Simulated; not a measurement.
# La2Te4, PBE: a self-consistent calculation at fixed positions

Program: an electronic-structure code (development build), plane waves with its own PAW datasets. The cell is a known structure type with other elements put in, at an estimated volume. It was generated, and needn't be a real material.

## Input

Lengths are in Å, energies in eV and positions fractional. Keys for the starting density, mixing and convergence are left out.

```yaml
crystal:
  lattice:
    - [6.826386, 0.0, 0.0]
    - [0.0, 6.826386, 0.0]
    - [0.0, 0.0, 4.637063]
  atoms:
    - { symbol: La, position: [0.0, 0.0, 0.0] }
    - { symbol: La, position: [0.5, 0.5, 0.5] }
    - { symbol: Te, position: [0.3053, 0.3053, 0.0] }
    - { symbol: Te, position: [0.1947, 0.8053, 0.5] }
    - { symbol: Te, position: [0.6947, 0.6947, 0.0] }
    - { symbol: Te, position: [0.8053, 0.1947, 0.5] }
kpoints:
  mp_grid: { grid: [3, 3, 4], shift: [0.0, 0.0, 0.5] }
magnetization:
  spin_polarized: false
scf:
  occupations: { method: fermi_dirac }
  lower_state_search: "off"
hamiltonian:
  pseudopotentials: { kind: paw }
  xc: pbe
basis:
  ecutwfc: 420
```

## Result

- Free energy: -40424.3738 eV per cell, -6737.3956 eV per atom (its zero depends on the PAW datasets)
- Energy extrapolated to zero smearing: -40424.2848 eV per cell
- Valence electrons: 86
- k-points at the start of the run: 6
- Spin: not polarised

Electrons near each atom are the smooth valence density's integral over a sphere (radii in Å: La 1.40, Te 1.40). The spheres may overlap, only waves up to 11 Å⁻¹ are summed, and the values aren't ionic charges.

| Atom | Electrons |
|---|---|
| La 1 | 8.39 |
| La 2 | 8.39 |
| Te 3 | 14.23 |
| Te 4 | 14.23 |
| Te 5 | 14.23 |
| Te 6 | 14.23 |

Long-wave Fourier components of the smooth valence density, as its integral over the cell times exp(-iG·r), in electrons:

| h k l | d, Å | Re | Im |
|---|---|---|---|
| 1 1 0 | 4.827 | 20.0 | 0.00 |
| 1 -1 0 | 4.827 | 20.0 | 0.00 |
| 0 1 1 | 3.836 | -4.13 | 0.00 |
| 0 1 -1 | 3.836 | -4.13 | 0.00 |
| 1 0 1 | 3.836 | -4.13 | 0.00 |
| 1 0 -1 | 3.836 | -4.13 | 0.00 |
| 0 2 0 | 3.413 | -22.2 | 0.00 |
| 2 0 0 | 3.413 | -22.2 | 0.00 |
| 1 1 1 | 3.344 | -36.4 | 0.00 |
| 1 1 -1 | 3.344 | -36.4 | 0.00 |
| 1 -1 1 | 3.344 | 36.4 | 0.00 |
| 1 -1 -1 | 3.344 | 36.4 | 0.00 |
| 1 2 0 | 3.053 | 23.0 | 0.00 |
| 1 -2 0 | 3.053 | -23.0 | 0.00 |

This state isn't known to be the ground state.
